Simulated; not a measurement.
# Dy4In2, PBE: a self-consistent calculation at fixed positions

Program: an electronic-structure code (development build), plane waves with its own PAW datasets. The cell matches entry 1525488 of the Crystallography Open Database, at 1.040 times its volume per atom.

## Input

Lengths are in Å, energies in eV and positions fractional. Keys for the starting density, mixing and convergence are left out.

```yaml
crystal:
  lattice:
    - [5.4125865, 0.0, 0.0]
    - [-2.70629325, 4.68743362, 0.0]
    - [0.0, 0.0, 6.76396033]
  atoms:
    - { symbol: Dy, position: [0.3333, 0.6667, 0.75], spin: 5.0 }
    - { symbol: Dy, position: [0.6666, 0.3333, 0.25], spin: -5.0 }
    - { symbol: In, position: [0.3333, 0.6667, 0.25] }
    - { symbol: In, position: [0.6666, 0.3333, 0.75] }
    - { symbol: Dy, position: [0.0, 0.0, 0.0], spin: 5.0 }
    - { symbol: Dy, position: [0.0, 0.0, 0.5], spin: -5.0 }
kpoints:
  mp_grid: { grid: [4, 4, 3], shift: [0.0, 0.0, 0.0] }
magnetization:
  spin_polarized: true
scf:
  occupations: { method: methfessel_paxton, width: 0.2667 }
hamiltonian:
  pseudopotentials: { kind: paw }
  xc: pbe
basis:
  ecutwfc: 420
```

## Result

- Free energy: -53619.4477 eV per cell, -8936.5746 eV per atom (its zero depends on the PAW datasets)
- Energy extrapolated to zero smearing: -53619.4147 eV per cell
- Valence electrons: 106
- k-points at the start of the run: 26
- Spin: collinear
- Total spin moment of the cell: about 0.0 μB

Electrons near each atom are the smooth valence density's integral over a sphere (radii in Å: Dy 1.40, In 1.40). The spheres may overlap, only waves up to 11 Å⁻¹ are summed, and the values aren't ionic charges. The spin moments are the program's own, from other spheres that don't overlap.

| Atom | Electrons | Spin moment, μB |
|---|---|---|
| Dy 1 | 17.82 | 4.63 |
| Dy 2 | 17.82 | -4.63 |
| In 3 | 11.57 | 0.00 |
| In 4 | 11.57 | 0.00 |
| Dy 5 | 17.79 | 4.63 |
| Dy 6 | 17.79 | -4.63 |

Long-wave Fourier components of the smooth valence density, as its integral over the cell times exp(-iG·r), in electrons:

| h k l | d, Å | Re | Im |
|---|---|---|---|
| 1 0 0 | 4.687 | 5.77 | -0.01 |
| 1 -1 0 | 4.687 | 5.77 | -0.01 |
| 0 1 0 | 4.687 | 5.78 | 0.00 |
| 1 0 1 | 3.853 | 9.40 | 0.00 |
| 1 0 -1 | 3.853 | -9.40 | -0.01 |
| 1 -1 1 | 3.853 | -9.40 | 0.00 |
| 1 -1 -1 | 3.853 | 9.40 | 0.01 |
| 0 1 1 | 3.853 | -9.40 | 0.01 |
| 0 1 -1 | 3.853 | 9.40 | 0.01 |
| 0 0 2 | 3.382 | -16.9 | 0.00 |
| 1 0 2 | 2.743 | 42.1 | 0.00 |
| 1 0 -2 | 2.743 | 42.1 | 0.01 |
| 1 -1 2 | 2.743 | 42.1 | 0.00 |
| 1 -1 -2 | 2.743 | 42.1 | 0.01 |

This state isn't known to be the ground state. An open f shell has many self-consistent states, and a run often ends in a higher one.
